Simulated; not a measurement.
# Sr2Co2Ir8, r2SCAN: a self-consistent calculation at fixed positions

Program: an electronic-structure code (development build), plane waves with its own PAW datasets. The cell is a known structure type with other elements put in, at an estimated volume. It was generated, and needn't be a real material.

## Input

Lengths are in Å, energies in eV and positions fractional. Keys for the starting density, mixing and convergence are left out.

```yaml
crystal:
  lattice:
    - [4.38921911, 0.0, 0.0]
    - [2.19460955, -7.62740414, 0.0]
    - [0.0, 0.0, -6.10471304]
  atoms:
    - { symbol: Sr, position: [0.14761, 0.70478, 0.03588] }
    - { symbol: Sr, position: [0.85239, 0.29522, 0.53588] }
    - { symbol: Co, position: [0.58712, 0.82576, 0.49636] }
    - { symbol: Co, position: [0.41288, 0.17424, 0.99636] }
    - { symbol: Ir, position: [0.3004, 0.3992, 0.7967] }
    - { symbol: Ir, position: [0.6996, 0.6008, 0.2967] }
    - { symbol: Ir, position: [0.3332, 0.3336, 0.2717] }
    - { symbol: Ir, position: [0.6668, 0.6664, 0.7717] }
    - { symbol: Ir, position: [0.5284, 0.9432, 0.1755] }
    - { symbol: Ir, position: [0.4716, 0.0568, 0.6755] }
    - { symbol: Ir, position: [0.9204, 0.1592, 0.9898] }
    - { symbol: Ir, position: [0.0796, 0.8408, 0.4898] }
kpoints:
  mp_grid: { grid: [4, 3, 3], shift: [0.0, 0.5, 0.0] }
magnetization:
  spin_polarized: false
scf:
  occupations: { method: fermi_dirac, width: 0.0422 }
  lower_state_search: "off"
hamiltonian:
  pseudopotentials: { kind: paw }
  xc: r2scan
basis:
  ecutwfc: 500
```

## Result

- Free energy: -112943.9722 eV per cell, -9411.9977 eV per atom (its zero depends on the PAW datasets)
- Energy extrapolated to zero smearing: -112943.9028 eV per cell
- Valence electrons: 190
- k-points at the start of the run: 14
- Spin: not polarised

Electrons near each atom are the smooth valence density's integral over a sphere (radii in Å: Sr 1.40, Co 1.39, Ir 1.40). The spheres may overlap, only waves up to 11 Å⁻¹ are summed, and the values aren't ionic charges.

| Atom | Electrons |
|---|---|
| Sr 1 | 8.50 |
| Sr 2 | 8.50 |
| Co 3 | 19.60 |
| Co 4 | 19.60 |
| Ir 5 | 16.16 |
| Ir 6 | 16.16 |
| Ir 7 | 16.14 |
| Ir 8 | 16.14 |
| Ir 9 | 16.35 |
| Ir 10 | 16.35 |
| Ir 11 | 16.09 |
| Ir 12 | 16.09 |

Long-wave Fourier components of the smooth valence density, as its integral over the cell times exp(-iG·r), in electrons:

| h k l | d, Å | Re | Im |
|---|---|---|---|
| 0 1 0 | 7.627 | 15.1 | 0.00 |
| 0 1 1 | 4.766 | 5.70 | -33.2 |
| 0 1 -1 | 4.766 | -5.70 | -33.2 |
| 1 0 0 | 4.218 | -40.3 | 0.00 |
| 1 1 0 | 4.218 | -40.3 | 0.00 |
| 0 2 0 | 3.814 | -22.8 | 0.00 |
| 1 0 1 | 3.470 | 2.34 | -13.5 |
| 1 0 -1 | 3.470 | -2.34 | -13.5 |
| 1 1 1 | 3.470 | -2.34 | 13.5 |
| 1 1 -1 | 3.470 | 2.34 | 13.5 |
| 1 2 0 | 3.323 | 14.5 | 0.00 |
| 1 -1 0 | 3.323 | 14.5 | 0.00 |
| 0 2 1 | 3.234 | 11.8 | -36.2 |
| 0 2 -1 | 3.234 | -11.8 | -36.2 |

This state isn't known to be the ground state.
